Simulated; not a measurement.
# AuNiF6, a composed functional: a self-consistent calculation at fixed positions

Program: an electronic-structure code (development build), plane waves with its own PAW datasets. The cell is disordered. It was generated, and needn't be a real material.

## Input

Lengths are in Å, energies in eV and positions fractional. Keys for the starting density, mixing and convergence are left out.

```yaml
crystal:
  lattice:
    - [5.022375, 0.582607, -0.136211]
    - [0.437498, 4.633387, -0.775502]
    - [-0.659998, 0.337164, 4.30774]
  atoms:
    - { symbol: Au, position: [0.499028, 0.452417, 0.673962] }
    - { symbol: Ni, position: [0.413854, 0.015393, 0.110215] }
    - { symbol: F, position: [0.694002, 0.904115, 0.623964] }
    - { symbol: F, position: [0.907377, 0.104598, 0.997986] }
    - { symbol: F, position: [0.992374, 0.910757, 0.392722] }
    - { symbol: F, position: [0.8532, 0.707903, 0.006272] }
    - { symbol: F, position: [0.237603, 0.569859, 0.137975] }
    - { symbol: F, position: [0.029486, 0.361254, 0.748764] }
kpoints:
  mp_grid: { grid: [4, 4, 4], shift: [0.5, 0.0, 0.0] }
magnetization:
  spin_polarized: false
scf:
  occupations: { method: fermi_dirac }
  lower_state_search: "off"
hamiltonian:
  pseudopotentials: { kind: paw }
  xc: { exchange: r2scan, correlation: pbesol }
basis:
  ecutwfc: 500
```

## Result

- Free energy: -23873.5040 eV per cell, -2984.1880 eV per atom (its zero depends on the PAW datasets)
- Energy extrapolated to zero smearing: -23873.2832 eV per cell
- Valence electrons: 79
- k-points at the start of the run: 32
- Spin: not polarised

Electrons near each atom are the smooth valence density's integral over a sphere (radii in Å: Au 1.40, Ni 1.38, F 0.96). The spheres may overlap, only waves up to 11 Å⁻¹ are summed, and the values aren't ionic charges.

| Atom | Electrons |
|---|---|
| Au 1 | 17.39 |
| Ni 2 | 16.55 |
| F 3 | 6.56 |
| F 4 | 6.51 |
| F 5 | 6.48 |
| F 6 | 6.51 |
| F 7 | 6.58 |
| F 8 | 6.53 |

Long-wave Fourier components of the smooth valence density, as its integral over the cell times exp(-iG·r), in electrons:

| h k l | d, Å | Re | Im |
|---|---|---|---|
| 1 0 0 | 4.889 | -8.83 | -0.90 |
| 0 1 0 | 4.603 | 5.00 | 1.01 |
| 0 0 1 | 4.299 | 11.9 | 5.08 |
| 1 1 0 | 3.738 | -2.23 | 8.17 |
| 1 0 -1 | 3.501 | 13.4 | -2.14 |
| 0 1 -1 | 3.253 | 0.39 | 18.3 |
| 1 1 -1 | 3.093 | -13.5 | -12.5 |
| 1 -1 0 | 3.064 | 6.27 | 1.55 |
| 0 1 1 | 3.041 | 16.5 | -18.3 |
| 1 0 1 | 3.011 | -9.20 | -8.21 |
| 1 1 1 | 2.610 | -11.7 | 0.31 |
| 1 -1 -1 | 2.556 | -5.10 | -14.9 |
| 2 0 0 | 2.445 | 16.7 | 14.6 |
| 1 -1 1 | 2.439 | -20.7 | 9.67 |

This state isn't known to be the ground state.
